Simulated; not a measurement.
# Bi2Tl2Br2Sr4, r2SCAN: a self-consistent calculation at fixed positions

Program: an electronic-structure code (development build), plane waves with its own PAW datasets. The cell is a known structure type with other elements put in, at an estimated volume. It was generated, and needn't be a real material.

## Input

Lengths are in Å, energies in eV and positions fractional. Keys for the starting density, mixing and convergence are left out.

```yaml
crystal:
  lattice:
    - [0.0, 4.285608, 0.0]
    - [6.930998, -2.142804, 0.0]
    - [0.191175, 0.0, -10.235819]
  atoms:
    - { symbol: Bi, position: [0.28313, 0.56626, 0.30409] }
    - { symbol: Bi, position: [0.71687, 0.43374, 0.69591] }
    - { symbol: Tl, position: [0.0, 0.0, 0.5] }
    - { symbol: Tl, position: [0.0, 0.0, 0.0] }
    - { symbol: Br, position: [0.63792, 0.27584, 0.0724] }
    - { symbol: Br, position: [0.36208, 0.72416, 0.9276] }
    - { symbol: Sr, position: [0.9196, 0.8392, 0.2559] }
    - { symbol: Sr, position: [0.0804, 0.1608, 0.7441] }
    - { symbol: Sr, position: [0.3567, 0.7134, 0.5534] }
    - { symbol: Sr, position: [0.6433, 0.2866, 0.4466] }
kpoints:
  mp_grid: { grid: [5, 3, 2], shift: [0.5, 0.0, 0.0] }
magnetization:
  spin_polarized: false
scf:
  occupations: { method: methfessel_paxton, width: 0.0105 }
  lower_state_search: "off"
hamiltonian:
  pseudopotentials: { kind: paw }
  xc: r2scan
basis:
  ecutwfc: 500
```

## Result

- Free energy: -67544.7917 eV per cell, -6754.4792 eV per atom (its zero depends on the PAW datasets)
- Energy extrapolated to zero smearing: -67544.7917 eV per cell
- Valence electrons: 110
- k-points at the start of the run: 16
- Spin: not polarised

Electrons near each atom are the smooth valence density's integral over a sphere (radii in Å: Bi 1.40, Tl 1.40, Br 1.40, Sr 1.40). The spheres may overlap, only waves up to 11 Å⁻¹ are summed, and the values aren't ionic charges.

| Atom | Electrons |
|---|---|
| Bi 1 | 13.20 |
| Bi 2 | 13.20 |
| Tl 3 | 11.65 |
| Tl 4 | 11.36 |
| Br 5 | 6.06 |
| Br 6 | 6.06 |
| Sr 7 | 8.28 |
| Sr 8 | 8.28 |
| Sr 9 | 8.26 |
| Sr 10 | 8.26 |

Long-wave Fourier components of the smooth valence density, as its integral over the cell times exp(-iG·r), in electrons:

| h k l | d, Å | Re | Im |
|---|---|---|---|
| 0 0 1 | 10.236 | -15.7 | 0.00 |
| 0 1 0 | 6.930 | 1.40 | 0.00 |
| 0 1 1 | 5.789 | 21.7 | 0.00 |
| 0 1 -1 | 5.689 | -3.93 | 0.00 |
| 0 0 2 | 5.118 | 5.50 | 0.00 |
| 0 1 2 | 4.154 | 17.8 | 0.00 |
| 1 0 0 | 4.094 | 11.0 | 0.00 |
| 1 -1 0 | 4.094 | 11.0 | 0.00 |
| 0 1 -2 | 4.081 | 28.9 | 0.00 |
| 1 0 1 | 3.809 | -3.86 | 0.00 |
| 1 -1 -1 | 3.809 | -3.87 | 0.00 |
| 1 0 -1 | 3.794 | 9.93 | 0.00 |
| 1 -1 1 | 3.794 | 9.94 | 0.00 |
| 0 2 0 | 3.465 | 6.88 | 0.00 |

This state isn't known to be the ground state.
